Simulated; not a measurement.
# ZrRb2Cl6, PBE: a self-consistent calculation at fixed positions

Program: an electronic-structure code (development build), plane waves with its own PAW datasets. The cell is strained, with displaced atoms. It was generated, and needn't be a real material. It carries a charge of +1 e.

## Input

Lengths are in Å, energies in eV and positions fractional. Keys for the starting density, mixing and convergence are left out.

```yaml
crystal:
  lattice:
    - [0.080819, 5.062322, 5.057422]
    - [4.992235, 0.088158, 5.050083]
    - [4.956982, 5.01973, 0.12341]
  atoms:
    - { symbol: Zr, position: [0.015077, 0.001673, 0.982077] }
    - { symbol: Rb, position: [0.232288, 0.288037, 0.246205] }
    - { symbol: Rb, position: [0.750612, 0.736619, 0.7578] }
    - { symbol: Cl, position: [0.811271, 0.230904, 0.211945] }
    - { symbol: Cl, position: [0.267062, 0.770166, 0.226208] }
    - { symbol: Cl, position: [0.228478, 0.749711, 0.779437] }
    - { symbol: Cl, position: [0.795085, 0.206388, 0.756083] }
    - { symbol: Cl, position: [0.273948, 0.211871, 0.737182] }
    - { symbol: Cl, position: [0.76711, 0.749538, 0.24717] }
kpoints:
  mp_grid: { grid: [3, 3, 3], shift: [0.0, 0.5, 0.5] }
magnetization:
  spin_polarized: false
scf:
  occupations: { method: fermi_dirac }
  lower_state_search: "off"
hamiltonian:
  pseudopotentials: { kind: paw }
  xc: pbe
total_charge: 1
basis:
  ecutwfc: 420
```

## Result

- Free energy: -17214.7074 eV per cell, -1912.7453 eV per atom (its zero depends on the PAW datasets)
- Energy extrapolated to zero smearing: -17214.5783 eV per cell
- Valence electrons: 71
- k-points at the start of the run: 14
- Spin: not polarised

Electrons near each atom are the smooth valence density's integral over a sphere (radii in Å: Zr 1.40, Rb 1.40, Cl 1.28). The spheres may overlap, only waves up to 11 Å⁻¹ are summed, and the values aren't ionic charges.

| Atom | Electrons |
|---|---|
| Zr 1 | 10.49 |
| Rb 2 | 7.44 |
| Rb 3 | 7.43 |
| Cl 4 | 6.27 |
| Cl 5 | 6.15 |
| Cl 6 | 6.28 |
| Cl 7 | 6.30 |
| Cl 8 | 6.23 |
| Cl 9 | 6.16 |

Long-wave Fourier components of the smooth valence density, as the integral over the cell of the density times exp(-iG·r), in electrons:

| h k l | d, Å | Re | Im |
|---|---|---|---|
| 1 1 1 | 5.856 | 11.8 | 0.10 |
| 1 0 0 | 5.730 | 13.9 | -1.40 |
| 0 1 0 | 5.720 | 11.5 | 0.47 |
| 0 0 1 | 5.666 | 13.0 | 1.13 |
| 1 0 1 | 4.995 | 7.11 | -0.81 |
| 1 1 0 | 4.990 | 6.50 | -2.56 |
| 0 1 1 | 4.933 | 6.94 | 4.36 |
| 2 1 1 | 3.577 | 8.50 | 1.21 |
| 1 2 1 | 3.550 | 8.30 | -2.64 |
| 1 1 2 | 3.526 | 8.42 | 1.30 |
| 1 -1 0 | 3.495 | 8.88 | 2.27 |
| 0 1 -1 | 3.485 | 8.38 | -1.98 |
| 1 0 -1 | 3.468 | 9.00 | -0.23 |
| 2 2 1 | 3.050 | 0.59 | -0.24 |

This state isn't known to be the ground state.
